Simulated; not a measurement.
# Be2C, a composed functional: a self-consistent calculation at fixed positions

Program: an electronic-structure code (development build), plane waves with its own PAW datasets. The cell is strained, with displaced atoms. It was generated, and needn't be a real material.

## Input

Lengths are in Å, energies in eV and positions fractional. Keys for the starting density, mixing and convergence are left out.

```yaml
crystal:
  lattice:
    - [-0.000683, 2.176765, 2.194851]
    - [2.21215, -0.016078, 2.210246]
    - [2.18065, 2.16066, 0.015422]
  atoms:
    - { symbol: Be, position: [0.247193, 0.242374, 0.254547] }
    - { symbol: Be, position: [0.767976, 0.729132, 0.751704] }
    - { symbol: C, position: [0.979551, 0.015665, 0.007511] }
kpoints:
  mp_grid: { grid: [4, 4, 4], shift: [0, 0, 0] }
magnetization:
  spin_polarized: false
scf:
  occupations: { method: cold, width: 0.0591 }
hamiltonian:
  pseudopotentials: { kind: paw }
  xc: { exchange: pbe, correlation: pbe, exx: { coeff: 0.122 } }
basis:
  ecutwfc: 420
```

## Result

The hybrid ran on the mesh above. Its free energy and density were then corrected to a 7×7×7 mesh, by adding the change that a PBE run showed between the two meshes.

- Free energy: -437.3411 eV per cell, -145.7804 eV per atom (its zero depends on the PAW datasets)
- Valence electrons: 8
- k-points at the start of the run: 36
- Spin: not polarised

Electrons near each atom are the smooth valence density's integral over a sphere (radii in Å: Be 1.31, C 1.06). The spheres may overlap, only waves up to 11 Å⁻¹ are summed, and the values aren't ionic charges.

| Atom | Electrons |
|---|---|
| Be 1 | 3.02 |
| Be 2 | 3.02 |
| C 3 | 4.13 |

Long-wave Fourier components of the smooth valence density, as its integral over the cell times exp(-iG·r), in electrons:

| h k l | d, Å | Re | Im |
|---|---|---|---|
| 0 1 0 | 2.552 | 2.02 | -0.23 |
| 1 0 0 | 2.529 | 2.06 | 0.27 |
| 1 1 1 | 2.527 | 2.01 | -0.04 |
| 0 0 1 | 2.504 | 1.98 | -0.10 |
| 0 1 1 | 2.196 | 1.16 | -0.28 |
| 1 1 0 | 2.195 | 1.18 | 0.03 |
| 1 0 1 | 2.177 | 1.16 | 0.17 |
| 1 2 1 | 1.563 | 0.40 | -0.07 |
| 1 -1 0 | 1.558 | 0.39 | 0.13 |
| 2 1 1 | 1.546 | 0.38 | 0.05 |
| 0 1 -1 | 1.545 | 0.36 | -0.04 |
| 1 0 -1 | 1.542 | 0.36 | 0.08 |
| 1 1 2 | 1.535 | 0.34 | -0.03 |
| 0 2 1 | 1.334 | 0.16 | -0.07 |

This state isn't known to be the ground state.
